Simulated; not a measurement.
# ScLa, PBE with spin-orbit coupling: a self-consistent calculation at fixed positions

Program: an electronic-structure code (development build), plane waves with its own PAW datasets. The cell is a known structure type with other elements put in, at an estimated volume. It was generated, and needn't be a real material.

## Input

Lengths are in Å, energies in eV and positions fractional. Keys for the starting density, mixing and convergence are left out.

```yaml
crystal:
  lattice:
    - [3.832039, 0.0, 0.0]
    - [0.0, 3.832039, 0.0]
    - [0.0, 0.0, 3.832039]
  atoms:
    - { symbol: Sc, position: [0.0, 0.0, 0.0] }
    - { symbol: La, position: [0.5, 0.5, 0.5] }
kpoints:
  mp_grid: { grid: [5, 5, 5], shift: [0.5, 0.5, 0.5] }
magnetization:
  noncollinear: true
  spin_orbit: true
scf:
  occupations: { method: fermi_dirac, width: 0.0528 }
hamiltonian:
  pseudopotentials: { kind: paw_fr }
  xc: pbe
basis:
  ecutwfc: 420
```

## Result

- Free energy: -8391.0598 eV per cell, -4195.5299 eV per atom (its zero depends on the PAW datasets)
- Energy extrapolated to zero smearing: -8391.0429 eV per cell
- Valence electrons: 22
- k-points at the start of the run: 10
- Spin: spinor wavefunctions, with every site's spin moment under 0.01 μB

Electrons near each atom are the smooth valence density's integral over a sphere (radii in Å: Sc 1.40, La 1.40). The spheres may overlap, only waves up to 11 Å⁻¹ are summed, and the values aren't ionic charges.

| Atom | Electrons |
|---|---|
| Sc 1 | 9.51 |
| La 2 | 8.36 |

Long-wave Fourier components of the smooth valence density, as its integral over the cell times exp(-iG·r), in electrons:

| h k l | d, Å | Re | Im |
|---|---|---|---|
| 0 0 1 | 3.832 | 1.88 | 0.00 |
| 0 1 0 | 3.832 | 1.88 | 0.00 |
| 1 0 0 | 3.832 | 1.88 | 0.00 |
| 0 1 1 | 2.710 | 8.98 | 0.00 |
| 0 1 -1 | 2.710 | 8.98 | 0.00 |
| 1 0 1 | 2.710 | 8.98 | 0.00 |
| 1 0 -1 | 2.710 | 8.98 | 0.00 |
| 1 1 0 | 2.710 | 8.98 | 0.00 |
| 1 -1 0 | 2.710 | 8.98 | 0.00 |
| 1 1 1 | 2.212 | 2.56 | 0.00 |
| 1 1 -1 | 2.212 | 2.56 | 0.00 |
| 1 -1 1 | 2.212 | 2.56 | 0.00 |
| 1 -1 -1 | 2.212 | 2.56 | 0.00 |
| 0 0 2 | 1.916 | 5.13 | 0.00 |

This state isn't known to be the ground state.
